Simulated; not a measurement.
# Cu2O4Cs2, r2SCAN: a self-consistent calculation at fixed positions

Program: an electronic-structure code (development build), plane waves with its own PAW datasets. The cell matches entry 1527507 of the Crystallography Open Database, at 1.005 times its volume per atom.

## Input

Lengths are in Å, energies in eV and positions fractional. Keys for the starting density, mixing and convergence are left out.

```yaml
crystal:
  lattice:
    - [2.61454896, 6.10562295, 0.0]
    - [2.61454896, -6.10562295, 0.0]
    - [0.0, 0.0, -5.43946393]
  atoms:
    - { symbol: Cu, position: [0.0, 0.0, 0.75] }
    - { symbol: Cu, position: [0.0, 0.0, 0.25] }
    - { symbol: O, position: [0.103, 0.897, 0.0] }
    - { symbol: O, position: [0.897, 0.103, 0.5] }
    - { symbol: O, position: [0.897, 0.103, 0.0] }
    - { symbol: O, position: [0.103, 0.897, 0.5] }
    - { symbol: Cs, position: [0.319, 0.681, 0.75] }
    - { symbol: Cs, position: [0.681, 0.319, 0.25] }
kpoints:
  mp_grid: { grid: [4, 4, 4], shift: [0.5, 0.5, 0.0] }
magnetization:
  spin_polarized: true
scf:
  occupations: { method: fermi_dirac, width: 0.0362 }
hamiltonian:
  pseudopotentials: { kind: paw }
  xc: r2scan
basis:
  ecutwfc: 500
```

## Result

- Free energy: -26907.2788 eV per cell, -3363.4099 eV per atom (its zero depends on the PAW datasets)
- Energy extrapolated to zero smearing: -26907.2788 eV per cell
- Valence electrons: 80
- k-points at the start of the run: 18
- Spin: collinear, with every site's spin moment under 0.01 μB

Electrons near each atom are the smooth valence density's integral over a sphere (radii in Å: Cu 1.40, O 0.95, Cs 1.40). The spheres may overlap, only waves up to 11 Å⁻¹ are summed, and the values aren't ionic charges.

| Atom | Electrons |
|---|---|
| Cu 1 | 19.70 |
| Cu 2 | 19.70 |
| O 3 | 5.63 |
| O 4 | 5.63 |
| O 5 | 5.63 |
| O 6 | 5.63 |
| Cs 7 | 6.70 |
| Cs 8 | 6.70 |

Long-wave Fourier components of the smooth valence density, as its integral over the cell times exp(-iG·r), in electrons:

| h k l | d, Å | Re | Im |
|---|---|---|---|
| 1 -1 0 | 6.106 | 32.6 | 0.00 |
| 0 1 0 | 4.807 | 46.3 | 0.00 |
| 1 0 0 | 4.807 | 46.3 | 0.00 |
| 1 -1 1 | 4.061 | -7.35 | 0.00 |
| 1 -1 -1 | 4.061 | 7.35 | 0.00 |
| 0 1 1 | 3.602 | -7.48 | 0.00 |
| 0 1 -1 | 3.602 | 7.48 | 0.00 |
| 1 0 1 | 3.602 | 7.48 | 0.00 |
| 1 0 -1 | 3.602 | -7.48 | 0.00 |
| 1 -2 0 | 3.212 | 29.3 | 0.00 |
| 2 -1 0 | 3.212 | 29.3 | 0.00 |
| 2 -2 0 | 3.053 | 12.2 | 0.00 |
| 1 -2 1 | 2.766 | -1.32 | 0.00 |
| 1 -2 -1 | 2.766 | 1.32 | 0.00 |

This state isn't known to be the ground state.
